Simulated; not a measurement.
# CeSn, PBEsol: a self-consistent calculation at fixed positions

Program: an electronic-structure code (development build), plane waves with its own PAW datasets. The cell is a known structure type with other elements put in, then strained and with its atoms displaced. It was generated, and needn't be a real material.

## Input

Lengths are in Å, energies in eV and positions fractional. Keys for the starting density, mixing and convergence are left out.

```yaml
crystal:
  lattice:
    - [3.942757, -0.001025, -0.007282]
    - [-0.001025, 3.972637, -0.009361]
    - [-0.007282, -0.009361, 3.915399]
  atoms:
    - { symbol: Ce, position: [0.480615, 0.476705, 0.447562] }
    - { symbol: Sn, position: [0.017514, 0.932404, 0.043479] }
kpoints:
  mp_grid: { grid: [5, 5, 5], shift: [0.0, 0.5, 0.0] }
magnetization:
  spin_polarized: false
scf:
  occupations: { method: fermi_dirac }
  lower_state_search: "off"
hamiltonian:
  pseudopotentials: { kind: paw }
  xc: pbesol
basis:
  ecutwfc: 420
```

## Result

- Free energy: -12435.3514 eV per cell, -6217.6757 eV per atom (its zero depends on the PAW datasets)
- Energy extrapolated to zero smearing: -12435.2247 eV per cell
- Valence electrons: 26
- k-points at the start of the run: 63
- Spin: not polarised

Electrons near each atom are the smooth valence density's integral over a sphere (radii in Å: Ce 1.40, Sn 1.40). The spheres may overlap, only waves up to 11 Å⁻¹ are summed, and the values aren't ionic charges.

| Atom | Electrons |
|---|---|
| Ce 1 | 9.32 |
| Sn 2 | 12.31 |

Long-wave Fourier components of the smooth valence density, as its integral over the cell times exp(-iG·r), in electrons:

| h k l | d, Å | Re | Im |
|---|---|---|---|
| 0 1 0 | 3.973 | 2.57 | 3.21 |
| 1 0 0 | 3.943 | 3.40 | -1.93 |
| 0 0 1 | 3.915 | 3.42 | -4.89 |
| 1 -1 0 | 2.799 | 10.5 | -3.98 |
| 1 1 0 | 2.798 | 11.1 | 3.42 |
| 0 1 -1 | 2.795 | 9.75 | 4.16 |
| 1 0 -1 | 2.783 | 11.4 | 0.41 |
| 0 1 1 | 2.782 | 11.0 | 2.97 |
| 1 0 1 | 2.773 | 10.5 | -1.11 |
| 1 1 -1 | 2.283 | 2.51 | 3.52 |
| 1 -1 1 | 2.278 | 1.72 | -5.12 |
| 1 -1 -1 | 2.276 | 3.49 | -0.69 |
| 1 1 1 | 2.270 | 3.95 | -1.16 |
| 0 2 0 | 1.986 | 4.82 | 4.25 |

This state isn't known to be the ground state.
